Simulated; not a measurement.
# O2RhNa, PBE with spin-orbit coupling: a self-consistent calculation at fixed positions

Program: an electronic-structure code (development build), plane waves with its own PAW datasets. The cell is a known structure type with other elements put in, at an estimated volume. It was generated, and needn't be a real material.

## Input

Lengths are in Å, energies in eV and positions fractional. Keys for the starting density, mixing and convergence are left out.

```yaml
crystal:
  lattice:
    - [0.0, 2.927951, 0.0]
    - [2.728318, -1.463975, 0.0]
    - [-0.724146, 1.463975, -5.360402]
  atoms:
    - { symbol: O, position: [0.278, 0.761, 0.205] }
    - { symbol: O, position: [0.722, 0.239, 0.795] }
    - { symbol: Rh, position: [0.0, 0.0, 0.0], spin: 1, spin_axis: [-0.12923, 0.26125, -0.95658] }
    - { symbol: Na, position: [0.5, 0.5, 0.5] }
kpoints:
  mp_grid: { grid: [7, 7, 4], shift: [0.0, 0.0, 0.0] }
magnetization:
  noncollinear: true
  spin_orbit: true
scf:
  occupations: { method: fermi_dirac }
hamiltonian:
  pseudopotentials: { kind: paw_fr }
  xc: pbe
basis:
  ecutwfc: 420
```

## Result

- Free energy: -9025.1708 eV per cell, -2256.2927 eV per atom (its zero depends on the PAW datasets)
- Energy extrapolated to zero smearing: -9025.1692 eV per cell
- Valence electrons: 38
- k-points at the start of the run: 99
- Spin: spinor wavefunctions, with every site's spin moment under 0.01 μB

Electrons near each atom are the smooth valence density's integral over a sphere (radii in Å: O 0.95, Rh 1.40, Na 1.40). The spheres may overlap, only waves up to 11 Å⁻¹ are summed, and the values aren't ionic charges.

| Atom | Electrons |
|---|---|
| O 1 | 5.70 |
| O 2 | 5.70 |
| Rh 3 | 16.74 |
| Na 4 | 8.51 |

Long-wave Fourier components of the smooth valence density, as the integral over the cell of the density times exp(-iG·r), in electrons:

| h k l | d, Å | Re | Im |
|---|---|---|---|
| 0 0 1 | 5.360 | 9.54 | 0.00 |
| 0 1 0 | 2.704 | 3.91 | 0.00 |
| 0 0 2 | 2.680 | 8.93 | 0.00 |
| 0 1 -1 | 2.555 | 7.94 | 0.00 |
| 1 0 0 | 2.541 | 1.58 | 0.00 |
| 1 -1 1 | 2.541 | 1.58 | 0.00 |
| 1 0 1 | 2.468 | 7.31 | 0.00 |
| 1 -1 0 | 2.468 | 7.31 | 0.00 |
| 0 1 1 | 2.294 | 20.9 | 0.00 |
| 1 0 -1 | 2.155 | 19.0 | 0.00 |
| 1 -1 2 | 2.155 | 19.0 | 0.00 |
| 0 1 -2 | 2.045 | -2.04 | 0.00 |
| 1 0 2 | 2.029 | -0.77 | 0.00 |
| 1 -1 -1 | 2.029 | -0.77 | 0.00 |

This state isn't known to be the ground state.
